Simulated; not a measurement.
# NiSe, PBE +U: a self-consistent calculation at fixed positions

Program: an electronic-structure code (development build), plane waves with its own PAW datasets. The cell is a known structure type with other elements put in, at an estimated volume. It was generated, and needn't be a real material.

## Input

Lengths are in Å, energies in eV and positions fractional. Keys for the starting density, mixing and convergence are left out.

```yaml
crystal:
  lattice:
    - [0.0, 2.59647318, 2.59647318]
    - [2.59647318, 0.0, 2.59647318]
    - [2.59647318, 2.59647318, 0.0]
  atoms:
    - { symbol: Ni, position: [0.0, 0.0, 0.0], spin: 0.24 }
    - { symbol: Se, position: [0.5, 0.5, 0.5] }
kpoints:
  mp_grid: { grid: [6, 6, 6], shift: [0.0, 0.0, 0.0] }
magnetization:
  spin_polarized: true
scf:
  occupations: { method: gaussian, width: 0.0567 }
  lower_state_search: "off"
hamiltonian:
  pseudopotentials: { kind: paw }
  xc: pbe
  hubbard:
    projectors: all-electron-ortho-atomic
    sites: [{ species: Ni, l: d, u_eff: 1.73 }]
basis:
  ecutwfc: 420
```

## Result

- Free energy: -11308.1301 eV per cell, -5654.0651 eV per atom (its zero depends on the PAW datasets)
- Valence electrons: 34
- Spin: collinear
- Total spin moment of the cell: about 0.3 μB

Electrons near each atom are the smooth valence density's integral over a sphere (radii in Å: Ni 1.38, Se 1.40). The spheres may overlap, only waves up to 11 Å⁻¹ are summed, and the values aren't ionic charges. The spin moments are the program's own, from other spheres that don't overlap.

| Atom | Electrons | Spin moment, μB |
|---|---|---|
| Ni 1 | 17.37 | 0.26 |
| Se 2 | 14.97 | 0.02 |

Eigenvalues of the Hubbard occupation matrices (spin up; spin down):

- Ni 1 3d: 0.80 0.80 0.98 0.98 0.98; 0.70 0.70 0.97 0.97 0.97

Long-wave Fourier components of the smooth valence density, as the integral over the cell of the density times exp(-iG·r), in electrons:

| h k l | d, Å | Re | Im |
|---|---|---|---|
| 0 0 1 | 2.998 | 2.77 | 0.00 |
| 0 1 0 | 2.998 | 2.77 | 0.00 |
| 1 0 0 | 2.998 | 2.77 | 0.00 |
| 1 1 1 | 2.998 | 2.77 | 0.00 |
| 0 1 1 | 2.596 | 22.4 | 0.00 |
| 1 0 1 | 2.596 | 22.4 | 0.00 |
| 1 1 0 | 2.596 | 22.4 | 0.00 |
| 0 1 -1 | 1.836 | 16.9 | 0.00 |
| 1 0 -1 | 1.836 | 16.9 | 0.00 |
| 1 1 2 | 1.836 | 16.9 | 0.00 |
| 1 -1 0 | 1.836 | 16.9 | 0.00 |
| 1 2 1 | 1.836 | 16.9 | 0.00 |
| 2 1 1 | 1.836 | 16.9 | 0.00 |
| 0 1 2 | 1.566 | 2.36 | 0.00 |

This state isn't known to be the ground state.
